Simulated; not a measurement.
# F6CdMn, PBE +U: a self-consistent calculation at fixed positions

Program: an electronic-structure code (development build), plane waves with its own PAW datasets. The cell is a known structure type with other elements put in, at an estimated volume. It was generated, and needn't be a real material.

## Input

Lengths are in Å, energies in eV and positions fractional. Keys for the starting density, mixing and convergence are left out.

```yaml
crystal:
  lattice:
    - [5.370631, 0.0, 0.0]
    - [-2.685315, 4.651107, 0.0]
    - [-2.685315, 1.550369, 4.739381]
  atoms:
    - { symbol: F, position: [0.385, 0.96, 0.21] }
    - { symbol: F, position: [0.04, 0.215, 0.21] }
    - { symbol: F, position: [0.785, 0.615, 0.21] }
    - { symbol: F, position: [0.615, 0.04, 0.79] }
    - { symbol: F, position: [0.96, 0.785, 0.79] }
    - { symbol: F, position: [0.215, 0.385, 0.79] }
    - { symbol: Cd, position: [0.0, 0.0, 0.0] }
    - { symbol: Mn, position: [0.5, 0.5, 0.5] }
kpoints:
  mp_grid: { grid: [4, 4, 4], shift: [0.0, 0.0, 0.5] }
magnetization:
  spin_polarized: true
scf:
  occupations: { method: fermi_dirac }
hamiltonian:
  pseudopotentials: { kind: paw }
  xc: pbe
  hubbard:
    projectors: all-electron-ortho-atomic
    sites: [{ species: Mn, l: d, u: 3.83, j: 0.72 }]
    double_counting: amf
basis:
  ecutwfc: 420
```

## Result

- Free energy: -16998.5368 eV per cell, -2124.8171 eV per atom (its zero depends on the PAW datasets)
- Energy extrapolated to zero smearing: -16998.5244 eV per cell
- Valence electrons: 77
- k-points at the start of the run: 32 (the crystal's symmetry wasn't imposed)
- Spin: collinear
- Total spin moment of the cell: about 1.0 μB

Electrons near each atom are the smooth valence density's integral over a sphere (radii in Å: F 0.96, Cd 1.40, Mn 1.40). The spheres may overlap, only waves up to 11 Å⁻¹ are summed, and the values aren't ionic charges. The spin moments are the program's own, from other spheres that don't overlap.

| Atom | Electrons | Spin moment, μB |
|---|---|---|
| F 1 | 6.68 | 0.21 |
| F 2 | 6.68 | 0.21 |
| F 3 | 6.68 | 0.21 |
| F 4 | 6.68 | 0.21 |
| F 5 | 6.68 | 0.21 |
| F 6 | 6.68 | 0.21 |
| Cd 7 | 20.15 | 0.52 |
| Mn 8 | 13.31 | -0.85 |

Eigenvalues of the Hubbard occupation matrices (spin up; spin down):

- Mn 8 3d: 0.01 0.05 0.05 1.00 1.00; 0.03 0.03 0.98 0.98 1.00

Long-wave Fourier components of the smooth valence density, as its integral over the cell times exp(-iG·r), in electrons:

| h k l | d, Å | Re | Im |
|---|---|---|---|
| 0 0 1 | 4.739 | 13.7 | 0.00 |
| 0 1 0 | 4.421 | 9.55 | 0.00 |
| 1 0 0 | 4.421 | 9.55 | 0.00 |
| 1 -1 -1 | 4.421 | 9.55 | 0.00 |
| 0 1 1 | 3.892 | 27.2 | 0.00 |
| 1 0 -1 | 3.892 | 27.2 | 0.00 |
| 1 -1 0 | 3.892 | 27.2 | 0.00 |
| 0 1 -1 | 2.824 | 24.4 | 0.00 |
| 1 0 1 | 2.824 | 24.4 | 0.00 |
| 1 -1 -2 | 2.824 | 24.4 | 0.00 |
| 1 1 0 | 2.685 | 7.54 | 0.00 |
| 1 -2 -1 | 2.685 | 7.54 | 0.00 |
| 2 -1 -1 | 2.685 | 7.54 | 0.00 |
| 0 1 2 | 2.426 | -1.64 | 0.00 |

This state isn't known to be the ground state.
